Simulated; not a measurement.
# As4ClNdNi4, PBE: a self-consistent calculation at fixed positions

Program: an electronic-structure code (development build), plane waves with its own PAW datasets. The cell is a crystal's, with a point defect. It was generated, and needn't be a real material.

## Input

Lengths are in Å, energies in eV and positions fractional. Keys for the starting density, mixing and convergence are left out.

```yaml
crystal:
  lattice:
    - [3.990873, -0.039269, 0.024761]
    - [-0.039269, 4.015962, -0.013031]
    - [0.060326, -0.031748, 9.819876]
  atoms:
    - { symbol: As, position: [0.777774, 0.25034, 0.501775] }
    - { symbol: As, position: [0.259921, 0.759943, 0.505149] }
    - { symbol: As, position: [0.279313, 0.247792, 0.86673] }
    - { symbol: As, position: [0.743511, 0.747641, 0.127768] }
    - { symbol: Cl, position: [0.27738, 0.259601, 0.245844] }
    - { symbol: Nd, position: [0.736821, 0.765935, 0.754643] }
    - { symbol: Ni, position: [0.730019, 0.251712, 0.000597] }
    - { symbol: Ni, position: [0.217156, 0.749044, 0.001943] }
    - { symbol: Ni, position: [0.244624, 0.261596, 0.619787] }
    - { symbol: Ni, position: [0.767565, 0.758471, 0.367978] }
kpoints:
  mp_grid: { grid: [5, 5, 2], shift: [0.5, 0.5, 0.0] }
magnetization:
  spin_polarized: false
scf:
  occupations: { method: fermi_dirac }
  lower_state_search: "off"
hamiltonian:
  pseudopotentials: { kind: paw }
  xc: pbe
basis:
  ecutwfc: 420
```

## Result

- Free energy: -51195.6155 eV per cell, -5119.5615 eV per atom (its zero depends on the PAW datasets)
- Energy extrapolated to zero smearing: -51195.2442 eV per cell
- Valence electrons: 153
- k-points at the start of the run: 26
- Spin: not polarised

Electrons near each atom are the smooth valence density's integral over a sphere (radii in Å: As 1.40, Cl 1.28, Nd 1.40, Ni 1.38). The spheres may overlap, only waves up to 11 Å⁻¹ are summed, and the values aren't ionic charges.

| Atom | Electrons |
|---|---|
| As 1 | 14.36 |
| As 2 | 14.33 |
| As 3 | 14.46 |
| As 4 | 14.24 |
| Cl 5 | 6.15 |
| Nd 6 | 11.65 |
| Ni 7 | 17.83 |
| Ni 8 | 17.81 |
| Ni 9 | 18.26 |
| Ni 10 | 17.78 |

Long-wave Fourier components of the smooth valence density, as its integral over the cell times exp(-iG·r), in electrons:

| h k l | d, Å | Re | Im |
|---|---|---|---|
| 0 0 1 | 9.819 | 1.84 | 6.00 |
| 0 0 2 | 4.910 | 39.6 | -1.32 |
| 0 1 0 | 4.015 | 0.75 | 3.90 |
| 1 0 0 | 3.990 | 0.53 | 4.10 |
| 0 1 -1 | 3.725 | -25.5 | 1.20 |
| 1 0 1 | 3.712 | 21.7 | -0.30 |
| 0 1 1 | 3.708 | 24.2 | 1.27 |
| 1 0 -1 | 3.681 | -28.2 | 3.79 |
| 0 0 3 | 3.273 | 10.1 | -1.04 |
| 0 1 -2 | 3.118 | 6.81 | -6.56 |
| 1 0 2 | 3.115 | -4.96 | -4.96 |
| 0 1 2 | 3.099 | -7.28 | -2.42 |
| 1 0 -2 | 3.078 | 12.1 | -3.90 |
| 1 -1 0 | 2.858 | 9.46 | -3.05 |

This state isn't known to be the ground state.
